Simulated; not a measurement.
# AlHf7O16, PBE +U: a self-consistent calculation at fixed positions

Program: an electronic-structure code (development build), plane waves with its own PAW datasets. The cell is a crystal's, with a point defect. It was generated, and needn't be a real material.

## Input

Lengths are in Å, energies in eV and positions fractional. Keys for the starting density, mixing and convergence are left out.

```yaml
crystal:
  lattice:
    - [0.0, 5.11006934, 5.11006934]
    - [5.11006934, 0.0, 5.11006934]
    - [5.11006934, 5.11006934, 0.0]
  atoms:
    - { symbol: Al, position: [0.0, 0.0, 0.0] }
    - { symbol: Hf, position: [0.0, 0.0, 0.5] }
    - { symbol: Hf, position: [0.0, 0.5, 0.0] }
    - { symbol: Hf, position: [0.0, 0.5, 0.5] }
    - { symbol: Hf, position: [0.5, 0.0, 0.0] }
    - { symbol: Hf, position: [0.5, 0.0, 0.5] }
    - { symbol: Hf, position: [0.5, 0.5, 0.0] }
    - { symbol: Hf, position: [0.5, 0.5, 0.5] }
    - { symbol: O, position: [0.129297802, 0.129297802, 0.129297802] }
    - { symbol: O, position: [0.129297802, 0.129297802, 0.612106594] }
    - { symbol: O, position: [0.129297802, 0.612106594, 0.129297802] }
    - { symbol: O, position: [0.125, 0.625, 0.625] }
    - { symbol: O, position: [0.612106594, 0.129297802, 0.129297802] }
    - { symbol: O, position: [0.625, 0.125, 0.625] }
    - { symbol: O, position: [0.625, 0.625, 0.125] }
    - { symbol: O, position: [0.625, 0.625, 0.625] }
    - { symbol: O, position: [0.375, 0.375, 0.375] }
    - { symbol: O, position: [0.375, 0.375, 0.875] }
    - { symbol: O, position: [0.375, 0.875, 0.375] }
    - { symbol: O, position: [0.387893406, 0.870702198, 0.870702198], spin: 1.0 }
    - { symbol: O, position: [0.875, 0.375, 0.375] }
    - { symbol: O, position: [0.870702198, 0.387893406, 0.870702198] }
    - { symbol: O, position: [0.870702198, 0.870702198, 0.387893406] }
    - { symbol: O, position: [0.870702198, 0.870702198, 0.870702198] }
kpoints:
  mp_grid: { grid: [3, 3, 3], shift: [0.0, 0.0, 0.0] }
magnetization:
  spin_polarized: true
scf:
  occupations: { method: fermi_dirac }
hamiltonian:
  pseudopotentials: { kind: paw }
  xc: pbe
  hubbard:
    projectors: all-electron-ortho-atomic
    sites: [{ species: O, l: p, u_eff: 6.42 }]
basis:
  ecutwfc: 420
```

## Result

- Free energy: -119659.4753 eV per cell, -4985.8115 eV per atom (its zero depends on the PAW datasets)
- Energy extrapolated to zero smearing: -119659.3923 eV per cell
- Valence electrons: 281
- k-points at the start of the run: 6
- Spin: collinear, with every site's spin moment under 0.01 μB

Electrons near each atom are the smooth valence density's integral over a sphere (radii in Å: Al 1.40, Hf 1.40, O 0.95). The spheres may overlap, only waves up to 11 Å⁻¹ are summed, and the values aren't ionic charges.

| Atom | Electrons |
|---|---|
| Al 1 | 1.61 |
| Hf 2 | 23.95 |
| Hf 3 | 23.95 |
| Hf 4 | 23.95 |
| Hf 5 | 23.95 |
| Hf 6 | 23.95 |
| Hf 7 | 23.95 |
| Hf 8 | 23.91 |
| O 9 | 5.84 |
| O 10 | 5.84 |
| O 11 | 5.84 |
| O 12 | 5.88 |
| O 13 | 5.84 |
| O 14 | 5.88 |
| O 15 | 5.88 |
| O 16 | 5.88 |
| O 17 | 5.88 |
| O 18 | 5.88 |
| O 19 | 5.88 |
| O 20 | 5.84 |
| O 21 | 5.88 |
| O 22 | 5.84 |
| O 23 | 5.84 |
| O 24 | 5.84 |

Long-wave Fourier components of the smooth valence density, as its integral over the cell times exp(-iG·r), in electrons:

| h k l | d, Å | Re | Im |
|---|---|---|---|
| 0 0 1 | 5.901 | -22.3 | 0.00 |
| 0 1 0 | 5.901 | -22.3 | 0.00 |
| 1 0 0 | 5.901 | -22.3 | 0.00 |
| 1 1 1 | 5.901 | -22.3 | 0.00 |
| 0 1 1 | 5.110 | -22.9 | 0.00 |
| 1 0 1 | 5.110 | -22.9 | 0.00 |
| 1 1 0 | 5.110 | -22.9 | 0.00 |
| 0 1 -1 | 3.613 | -18.3 | 0.00 |
| 1 0 -1 | 3.613 | -18.3 | 0.00 |
| 1 1 2 | 3.613 | -18.3 | 0.00 |
| 1 2 1 | 3.613 | -18.3 | 0.00 |
| 1 -1 0 | 3.613 | -18.3 | 0.00 |
| 2 1 1 | 3.613 | -18.3 | 0.00 |
| 0 1 2 | 3.082 | -17.5 | 0.00 |

This state isn't known to be the ground state.
